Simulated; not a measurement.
# NdBaFe2O5, PBE: a self-consistent calculation at fixed positions

Program: an electronic-structure code (development build), plane waves with its own PAW datasets. The cell matches entry 4113934 of the Crystallography Open Database, at 1.011 times its volume per atom.

## Input

Lengths are in Å, energies in eV and positions fractional. Keys for the starting density, mixing and convergence are left out.

```yaml
crystal:
  lattice:
    - [3.984414, 0.0, 0.0]
    - [0.0, 3.972961, 0.0]
    - [0.0, 0.0, 7.677323]
  atoms:
    - { symbol: Nd, position: [0.0, 0.0, 0.5] }
    - { symbol: Ba, position: [0.0, 0.0, 0.0] }
    - { symbol: Fe, position: [0.5, 0.5, 0.25897] }
    - { symbol: Fe, position: [0.5, 0.5, 0.74103] }
    - { symbol: O, position: [0.5, 0.5, 0.0] }
    - { symbol: O, position: [0.5, 0.0, 0.30515] }
    - { symbol: O, position: [0.5, 0.0, 0.69485] }
    - { symbol: O, position: [0.0, 0.5, 0.30424] }
    - { symbol: O, position: [0.0, 0.5, 0.69576] }
kpoints:
  mp_grid: { grid: [5, 5, 3], shift: [0.0, 0.0, 0.5] }
magnetization:
  spin_polarized: false
scf:
  occupations: { method: fermi_dirac }
  lower_state_search: "off"
hamiltonian:
  pseudopotentials: { kind: paw }
  xc: pbe
basis:
  ecutwfc: 420
```

## Result

- Free energy: -25082.5736 eV per cell, -2786.9526 eV per atom (its zero depends on the PAW datasets)
- Energy extrapolated to zero smearing: -25082.1656 eV per cell
- Valence electrons: 86
- k-points at the start of the run: 18
- Spin: not polarised

Electrons near each atom are the smooth valence density's integral over a sphere (radii in Å: Nd 1.40, Ba 1.40, Fe 1.40, O 0.95). The spheres may overlap, only waves up to 11 Å⁻¹ are summed, and the values aren't ionic charges.

| Atom | Electrons |
|---|---|
| Nd 1 | 11.48 |
| Ba 2 | 7.37 |
| Fe 3 | 15.97 |
| Fe 4 | 15.97 |
| O 5 | 5.62 |
| O 6 | 5.63 |
| O 7 | 5.63 |
| O 8 | 5.63 |
| O 9 | 5.63 |

Long-wave Fourier components of the smooth valence density, as the integral over the cell of the density times exp(-iG·r), in electrons:

| h k l | d, Å | Re | Im |
|---|---|---|---|
| 0 0 1 | 7.677 | -7.61 | 0.00 |
| 1 0 0 | 3.984 | -17.1 | 0.00 |
| 0 1 0 | 3.973 | -17.1 | 0.00 |
| 0 0 2 | 3.839 | -22.4 | 0.00 |
| 1 0 1 | 3.537 | -6.88 | 0.00 |
| 1 0 -1 | 3.537 | -6.88 | 0.00 |
| 0 1 1 | 3.529 | -6.98 | 0.00 |
| 0 1 -1 | 3.529 | -6.98 | 0.00 |
| 1 1 0 | 2.813 | 18.0 | 0.00 |
| 1 -1 0 | 2.813 | 18.0 | 0.00 |
| 1 0 2 | 2.764 | 26.0 | 0.00 |
| 1 0 -2 | 2.764 | 26.0 | 0.00 |
| 0 1 2 | 2.761 | 26.1 | 0.00 |
| 0 1 -2 | 2.761 | 26.1 | 0.00 |

This state isn't known to be the ground state. Spin polarisation was switched off, and a magnetic state may lie much lower.
